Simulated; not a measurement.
# Sr4, a composed functional: a self-consistent calculation at fixed positions

Program: an electronic-structure code (development build), plane waves with its own PAW datasets. The cell is strained, with displaced atoms. It was generated, and needn't be a real material.

## Input

Lengths are in Å, energies in eV and positions fractional. Keys for the starting density, mixing and convergence are left out.

```yaml
crystal:
  lattice:
    - [-6.11552, 0.134322, 0.003821]
    - [-0.003821, 0.016059, 6.034233]
    - [2.921527, 5.960784, 3.031265]
  atoms:
    - { symbol: Sr, position: [0.998544, 0.998004, 0.002417] }
    - { symbol: Sr, position: [0.485183, 0.503118, 0.992464] }
    - { symbol: Sr, position: [0.750513, 0.733003, 0.513799] }
    - { symbol: Sr, position: [0.234376, 0.253744, 0.493691] }
kpoints:
  mp_grid: { grid: [2, 2, 2], shift: [0, 0, 0] }
magnetization:
  spin_polarized: false
scf:
  occupations: { method: fermi_dirac }
hamiltonian:
  pseudopotentials: { kind: paw }
  xc: { preset: r2scan0, exx: 0.277 }
basis:
  ecutwfc: 500
```

## Result

The hybrid ran on the mesh above. Its free energy and density were then corrected to a 3×4×3 mesh, by adding the change that an r2SCAN run showed between the two meshes.

- Free energy: -14219.4730 eV per cell, -3554.8682 eV per atom (its zero depends on the PAW datasets)
- Valence electrons: 40
- k-points at the start of the run: 8
- Spin: not polarised

Electrons near each atom are the smooth valence density's integral over a sphere (radii in Å: Sr 1.40). The spheres may overlap, only waves up to 11 Å⁻¹ are summed, and the values aren't ionic charges.

| Atom | Electrons |
|---|---|
| Sr 1 | 7.93 |
| Sr 2 | 7.93 |
| Sr 3 | 7.93 |
| Sr 4 | 7.93 |

Long-wave Fourier components of the smooth valence density, as its integral over the cell times exp(-iG·r), in electrons:

| h k l | d, Å | Re | Im |
|---|---|---|---|
| 0 0 1 | 6.016 | 0.03 | 0.62 |
| 1 0 0 | 5.548 | 0.79 | -0.59 |
| 0 1 1 | 5.405 | 0.03 | -0.23 |
| 0 1 0 | 5.382 | -0.96 | 0.20 |
| 1 0 -1 | 5.354 | 0.19 | -0.14 |
| 1 1 0 | 4.296 | 0.03 | -0.52 |
| 1 -1 -1 | 4.291 | 0.01 | 0.11 |
| 1 1 1 | 3.555 | 21.3 | 1.38 |
| 1 -1 0 | 3.539 | 21.2 | 0.64 |
| 1 -1 -2 | 3.449 | 20.9 | 0.79 |
| 1 1 -1 | 3.440 | 20.8 | 1.50 |
| 1 0 1 | 3.423 | -1.11 | -0.77 |
| 0 1 2 | 3.348 | 0.63 | -0.47 |
| 0 1 -1 | 3.332 | 1.28 | 0.56 |

This state isn't known to be the ground state.
